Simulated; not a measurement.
# Ho2Bi2, PBE +U: a self-consistent calculation at fixed positions

Program: an electronic-structure code (development build), plane waves with its own PAW datasets. The cell matches entry 9008643 of the Crystallography Open Database, at 0.967 times its volume per atom.

## Input

Lengths are in Å, energies in eV and positions fractional. Keys for the starting density, mixing and convergence are left out.

```yaml
crystal:
  lattice:
    - [0.0, 6.15959236, 6.15959236]
    - [3.07979618, 0.0, 3.07979618]
    - [3.07979618, 3.07979618, 0.0]
  atoms:
    - { symbol: Ho, position: [0.0, 0.0, 0.0], spin: 4.0 }
    - { symbol: Ho, position: [0.5, 0.0, 0.0], spin: -4.0 }
    - { symbol: Bi, position: [0.25, 0.5, 0.5] }
    - { symbol: Bi, position: [0.75, 0.5, 0.5] }
kpoints:
  mp_grid: { grid: [3, 5, 5], shift: [0.5, 0.0, 0.0] }
magnetization:
  spin_polarized: true
scf:
  occupations: { method: fermi_dirac }
hamiltonian:
  pseudopotentials: { kind: paw }
  xc: pbe
  hubbard:
    projectors: all-electron-ortho-atomic
    sites: [{ species: Ho, l: f, u_eff: 4.81 }]
basis:
  ecutwfc: 420
```

## Result

- Free energy: -47433.6786 eV per cell, -11858.4196 eV per atom (its zero depends on the PAW datasets)
- Energy extrapolated to zero smearing: -47433.6598 eV per cell
- Valence electrons: 72
- k-points at the start of the run: 38 (the crystal's symmetry wasn't imposed)
- Spin: collinear
- Total spin moment of the cell: about 0.0 μB

Electrons near each atom are the smooth valence density's integral over a sphere (radii in Å: Ho 1.40, Bi 1.40). The spheres may overlap, only waves up to 11 Å⁻¹ are summed, and the values aren't ionic charges. The spin moments are the program's own, from other spheres that don't overlap.

| Atom | Electrons | Spin moment, μB |
|---|---|---|
| Ho 1 | 18.79 | 3.99 |
| Ho 2 | 18.79 | -3.99 |
| Bi 3 | 13.15 | 0.00 |
| Bi 4 | 13.15 | 0.00 |

Long-wave Fourier components of the smooth valence density, as its integral over the cell times exp(-iG·r), in electrons:

| h k l | d, Å | Re | Im |
|---|---|---|---|
| 0 0 1 | 3.556 | 10.9 | 0.00 |
| 0 1 0 | 3.556 | 10.9 | 0.00 |
| 2 0 0 | 3.556 | 10.9 | 0.00 |
| 2 1 1 | 3.556 | 10.9 | 0.00 |
| 0 1 1 | 3.080 | 43.5 | 0.00 |
| 2 0 1 | 3.080 | 43.5 | 0.00 |
| 2 1 0 | 3.080 | 43.5 | 0.00 |
| 0 1 -1 | 2.178 | 30.4 | 0.00 |
| 2 0 -1 | 2.178 | 30.4 | 0.00 |
| 2 1 2 | 2.178 | 30.4 | 0.00 |
| 2 -1 0 | 2.178 | 30.4 | 0.00 |
| 2 2 1 | 2.178 | 30.4 | 0.00 |
| 4 1 1 | 2.178 | 30.5 | 0.00 |
| 0 1 2 | 1.857 | 9.56 | 0.00 |

This state isn't known to be the ground state. An open f shell has many self-consistent states, and a run often ends in a higher one.
